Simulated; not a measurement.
# Au4Sr2Sb8, r2SCAN: a self-consistent calculation at fixed positions

Program: an electronic-structure code (development build), plane waves with its own PAW datasets. The cell is a known structure type with other elements put in, at an estimated volume. It was generated, and needn't be a real material.

## Input

Lengths are in Å, energies in eV and positions fractional. Keys for the starting density, mixing and convergence are left out.

```yaml
crystal:
  lattice:
    - [-3.531287, 4.804579, 0.0]
    - [3.531287, 0.0, 11.836158]
    - [3.531287, 4.804579, 0.0]
  atoms:
    - { symbol: Au, position: [0.28814, 0.57628, 0.96186] }
    - { symbol: Au, position: [0.96186, 0.92372, 0.28814] }
    - { symbol: Au, position: [0.71186, 0.42372, 0.03814] }
    - { symbol: Au, position: [0.03814, 0.07628, 0.71186] }
    - { symbol: Sr, position: [0.125, 0.25, 0.125] }
    - { symbol: Sr, position: [0.875, 0.75, 0.875] }
    - { symbol: Sb, position: [0.11932, 0.59446, 0.39906] }
    - { symbol: Sb, position: [0.47514, 0.59446, 0.50648] }
    - { symbol: Sb, position: [0.50648, 0.90554, 0.47514] }
    - { symbol: Sb, position: [0.39906, 0.90554, 0.11932] }
    - { symbol: Sb, position: [0.88068, 0.40554, 0.60094] }
    - { symbol: Sb, position: [0.52486, 0.40554, 0.49352] }
    - { symbol: Sb, position: [0.49352, 0.09446, 0.52486] }
    - { symbol: Sb, position: [0.60094, 0.09446, 0.88068] }
kpoints:
  mp_grid: { grid: [3, 2, 3], shift: [0.0, 0.0, 0.0] }
magnetization:
  spin_polarized: false
scf:
  occupations: { method: fermi_dirac }
  lower_state_search: "off"
hamiltonian:
  pseudopotentials: { kind: paw }
  xc: r2scan
basis:
  ecutwfc: 500
```

## Result

- Free energy: -111752.5329 eV per cell, -7982.3238 eV per atom (its zero depends on the PAW datasets)
- Energy extrapolated to zero smearing: -111752.4909 eV per cell
- Valence electrons: 216
- k-points at the start of the run: 8
- Spin: not polarised

Electrons near each atom are the smooth valence density's integral over a sphere (radii in Å: Au 1.40, Sr 1.40, Sb 1.40). The spheres may overlap, only waves up to 11 Å⁻¹ are summed, and the values aren't ionic charges.

| Atom | Electrons |
|---|---|
| Au 1 | 17.95 |
| Au 2 | 17.95 |
| Au 3 | 17.95 |
| Au 4 | 17.95 |
| Sr 5 | 7.87 |
| Sr 6 | 7.87 |
| Sb 7 | 13.63 |
| Sb 8 | 13.63 |
| Sb 9 | 13.63 |
| Sb 10 | 13.63 |
| Sb 11 | 13.63 |
| Sb 12 | 13.63 |
| Sb 13 | 13.63 |
| Sb 14 | 13.63 |

Long-wave Fourier components of the smooth valence density, as its integral over the cell times exp(-iG·r), in electrons:

| h k l | d, Å | Re | Im |
|---|---|---|---|
| 0 2 0 | 5.918 | 61.2 | 0.00 |
| 0 0 1 | 5.533 | -17.3 | 0.00 |
| 0 1 1 | 5.533 | 17.3 | 0.00 |
| 1 0 0 | 5.533 | -17.3 | 0.00 |
| 1 -1 0 | 5.533 | -17.3 | 0.00 |
| 0 1 -1 | 4.616 | -22.2 | 0.00 |
| 0 2 1 | 4.616 | 22.2 | 0.00 |
| 1 1 0 | 4.616 | 22.2 | 0.00 |
| 1 -2 0 | 4.616 | 22.2 | 0.00 |
| 1 1 1 | 4.452 | 9.26 | 0.00 |
| 1 -1 1 | 4.452 | -9.26 | 0.00 |
| 0 3 1 | 3.640 | 44.2 | 0.00 |
| 0 2 -1 | 3.640 | -44.2 | 0.00 |
| 1 2 0 | 3.640 | -44.2 | 0.00 |

This state isn't known to be the ground state.
